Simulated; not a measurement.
# Rh6La8, a composed functional: a self-consistent calculation at fixed positions

Program: an electronic-structure code (development build), plane waves with its own PAW datasets. The cell matches entry 1541074 of the Crystallography Open Database, at 1.041 times its volume per atom.

## Input

Lengths are in Å, energies in eV and positions fractional. Keys for the starting density, mixing and convergence are left out.

```yaml
crystal:
  lattice:
    - [-4.54067721, 4.54067721, 4.54067721]
    - [4.54067721, -4.54067721, 4.54067721]
    - [4.54067721, 4.54067721, -4.54067721]
  atoms:
    - { symbol: Rh, position: [0.25, 0.625, 0.375] }
    - { symbol: Rh, position: [0.375, 0.25, 0.625] }
    - { symbol: Rh, position: [0.75, 0.875, 0.125] }
    - { symbol: Rh, position: [0.125, 0.75, 0.875] }
    - { symbol: Rh, position: [0.625, 0.375, 0.25] }
    - { symbol: Rh, position: [0.875, 0.125, 0.75] }
    - { symbol: La, position: [0.114, 0.114, 0.114] }
    - { symbol: La, position: [0.886, 0.5, 0.0] }
    - { symbol: La, position: [0.5, 0.0, 0.386] }
    - { symbol: La, position: [0.0, 0.886, 0.5] }
    - { symbol: La, position: [0.386, 0.5, 0.0] }
    - { symbol: La, position: [0.614, 0.614, 0.614] }
    - { symbol: La, position: [0.0, 0.386, 0.5] }
    - { symbol: La, position: [0.5, 0.0, 0.886] }
kpoints:
  mp_grid: { grid: [3, 3, 3], shift: [0.5, 0.5, 0.5] }
magnetization:
  spin_polarized: false
scf:
  occupations: { method: fermi_dirac, width: 0.0113 }
  lower_state_search: "off"
hamiltonian:
  pseudopotentials: { kind: paw }
  xc: { exchange: { rpw86: 0.51, rpbe: 0.49 }, correlation: lda }
basis:
  ecutwfc: 420
```

## Result

- Free energy: -89677.1440 eV per cell, -6405.5103 eV per atom (its zero depends on the PAW datasets)
- Energy extrapolated to zero smearing: -89677.1421 eV per cell
- Valence electrons: 190
- k-points at the start of the run: 4
- Spin: not polarised

Electrons near each atom are the smooth valence density's integral over a sphere (radii in Å: Rh 1.40, La 1.40). The spheres may overlap, only waves up to 11 Å⁻¹ are summed, and the values aren't ionic charges.

| Atom | Electrons |
|---|---|
| Rh 1 | 16.35 |
| Rh 2 | 16.35 |
| Rh 3 | 16.35 |
| Rh 4 | 16.35 |
| Rh 5 | 16.35 |
| Rh 6 | 16.35 |
| La 7 | 8.32 |
| La 8 | 8.32 |
| La 9 | 8.32 |
| La 10 | 8.32 |
| La 11 | 8.32 |
| La 12 | 8.32 |
| La 13 | 8.32 |
| La 14 | 8.32 |

Long-wave Fourier components of the smooth valence density, as its integral over the cell times exp(-iG·r), in electrons:

| h k l | d, Å | Re | Im |
|---|---|---|---|
| 0 1 1 | 3.707 | 15.7 | 24.9 |
| 0 1 -2 | 3.707 | 15.7 | 24.9 |
| 0 2 -1 | 3.707 | -15.7 | 24.9 |
| 1 0 1 | 3.707 | 15.7 | 24.9 |
| 1 0 -2 | 3.707 | -15.7 | -24.9 |
| 1 1 0 | 3.707 | 15.7 | 24.9 |
| 1 1 -2 | 3.707 | -15.7 | -24.9 |
| 1 -2 0 | 3.707 | 15.7 | 24.9 |
| 1 -2 1 | 3.707 | -15.7 | -24.9 |
| 2 0 -1 | 3.707 | 15.7 | -24.9 |
| 2 -1 0 | 3.707 | -15.7 | 24.9 |
| 2 -1 -1 | 3.707 | -15.7 | 24.9 |
| 0 0 2 | 3.211 | -2.30 | 0.00 |
| 0 2 0 | 3.211 | -2.30 | 0.00 |

This state isn't known to be the ground state.
